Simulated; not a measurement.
# MnCl2, a composed functional: a self-consistent calculation at fixed positions

Program: an electronic-structure code (development build), plane waves with its own PAW datasets. The cell is a known structure type with other elements put in, at an estimated volume. It was generated, and needn't be a real material.

## Input

Lengths are in Å, energies in eV and positions fractional. Keys for the starting density, mixing and convergence are left out.

```yaml
crystal:
  lattice:
    - [3.68356511, 0.0, 0.0]
    - [-1.84178255, 3.19006133, 0.0]
    - [-1.84178255, 1.06335039, 5.96557376]
  atoms:
    - { symbol: Mn, position: [0.0, 0.0, 0.0], spin: 4.5 }
    - { symbol: Cl, position: [0.58833, 0.41167, 0.765] }
    - { symbol: Cl, position: [0.41167, 0.58833, 0.235] }
kpoints:
  mp_grid: { grid: [4, 4, 2], shift: [0, 0, 0] }
magnetization:
  spin_polarized: true
scf:
  occupations: { method: fermi_dirac, width: 0.0128 }
hamiltonian:
  pseudopotentials: { kind: paw }
  xc:
    exchange: pbe
    correlation: pbe
    exx: { coeff: 0.352, omega: 0.298 }
basis:
  ecutwfc: 420
```

## Result

The hybrid ran on the mesh above. Its free energy and density were then corrected to a 6×6×3 mesh, by adding the change that a PBE run showed between the two meshes.

- Free energy: -6063.6967 eV per cell, -2021.2322 eV per atom (its zero depends on the PAW datasets)
- Valence electrons: 29
- k-points at the start of the run: 14
- Spin: collinear
- Total spin moment of the cell: about 5.0 μB

Electrons near each atom are the smooth valence density's integral over a sphere (radii in Å: Mn 1.40, Cl 1.28). The spheres may overlap, only waves up to 11 Å⁻¹ are summed, and the values aren't ionic charges. The spin moments are the program's own, from other spheres that don't overlap.

| Atom | Electrons | Spin moment, μB |
|---|---|---|
| Mn 1 | 13.82 | 4.54 |
| Cl 2 | 6.29 | 0.08 |
| Cl 3 | 6.29 | 0.08 |

Long-wave Fourier components of the smooth valence density, as its integral over the cell times exp(-iG·r), in electrons:

| h k l | d, Å | Re | Im |
|---|---|---|---|
| 0 0 1 | 5.966 | 14.3 | 0.00 |
| 1 0 0 | 3.141 | 4.17 | 0.00 |
| 0 1 0 | 3.141 | 4.17 | 0.00 |
| 1 -1 -1 | 3.141 | 4.17 | 0.00 |
| 1 0 -1 | 3.005 | 13.4 | 0.00 |
| 1 -1 0 | 3.005 | 13.4 | 0.00 |
| 0 1 1 | 3.005 | 13.4 | 0.00 |
| 0 0 2 | 2.983 | 3.47 | 0.00 |
| 1 0 1 | 2.597 | 5.99 | 0.00 |
| 0 1 -1 | 2.597 | 5.99 | 0.00 |
| 1 -1 -2 | 2.597 | 5.99 | 0.00 |
| 1 0 -2 | 2.381 | 13.2 | 0.00 |
| 1 -1 1 | 2.381 | 13.2 | 0.00 |
| 0 1 2 | 2.381 | 13.2 | 0.00 |

This state isn't known to be the ground state.
